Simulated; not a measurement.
# Eu2P2, LDA +U: a self-consistent calculation at fixed positions

Program: an electronic-structure code (development build), plane waves with its own PAW datasets. The cell is a known structure type with other elements put in, at an estimated volume. It was generated, and needn't be a real material.

## Input

Lengths are in Å, energies in eV and positions fractional. Keys for the starting density, mixing and convergence are left out.

```yaml
crystal:
  lattice:
    - [2.81913189, 2.81913189, 0.0]
    - [-2.81913189, 2.81913189, 0.0]
    - [0.0, 0.0, 5.63826378]
  atoms:
    - { symbol: Eu, position: [0.0, 0.0, 0.0], spin: 6.0 }
    - { symbol: Eu, position: [0.5, 0.5, 0.5], spin: -6.0 }
    - { symbol: P, position: [0.0, 0.0, 0.5] }
    - { symbol: P, position: [0.5, 0.5, 0.0] }
kpoints:
  mp_grid: { grid: [5, 5, 3], shift: [0.5, 0.5, 0.5] }
magnetization:
  spin_polarized: true
scf:
  occupations: { method: fermi_dirac, width: 0.0322 }
hamiltonian:
  pseudopotentials: { kind: paw }
  xc: lda
  hubbard:
    projectors: all-electron-ortho-atomic
    sites: [{ species: Eu, l: f, u_eff: 7.42 }]
basis:
  ecutwfc: 420
```

## Result

- Free energy: -18585.5859 eV per cell, -4646.3965 eV per atom (its zero depends on the PAW datasets)
- Energy extrapolated to zero smearing: -18585.5849 eV per cell
- Valence electrons: 44
- k-points at the start of the run: 38 (the crystal's symmetry wasn't imposed)
- Spin: collinear
- Total spin moment of the cell: about 0.0 μB

Electrons near each atom are the smooth valence density's integral over a sphere (radii in Å: Eu 1.40, P 1.39). The spheres may overlap, only waves up to 11 Å⁻¹ are summed, and the values aren't ionic charges. The spin moments are the program's own, from other spheres that don't overlap.

| Atom | Electrons | Spin moment, μB |
|---|---|---|
| Eu 1 | 14.73 | 6.05 |
| Eu 2 | 14.73 | -6.05 |
| P 3 | 4.65 | 0.03 |
| P 4 | 4.65 | -0.03 |

Long-wave Fourier components of the smooth valence density, as its integral over the cell times exp(-iG·r), in electrons:

| h k l | d, Å | Re | Im |
|---|---|---|---|
| 0 1 1 | 3.255 | 16.1 | 0.00 |
| 0 1 -1 | 3.255 | 16.0 | 0.00 |
| 1 0 1 | 3.255 | 16.1 | 0.00 |
| 1 0 -1 | 3.255 | 16.0 | 0.00 |
| 0 0 2 | 2.819 | 21.1 | 0.00 |
| 1 1 0 | 2.819 | 21.1 | 0.00 |
| 1 -1 0 | 2.819 | 21.1 | 0.00 |
| 0 2 0 | 1.993 | 12.1 | 0.00 |
| 1 1 2 | 1.993 | 12.1 | 0.00 |
| 1 1 -2 | 1.993 | 12.1 | 0.00 |
| 1 -1 2 | 1.993 | 12.1 | 0.00 |
| 1 -1 -2 | 1.993 | 12.1 | 0.00 |
| 2 0 0 | 1.993 | 12.1 | 0.00 |
| 0 2 -1 | 1.879 | 0.02 | 0.00 |

This state isn't known to be the ground state.
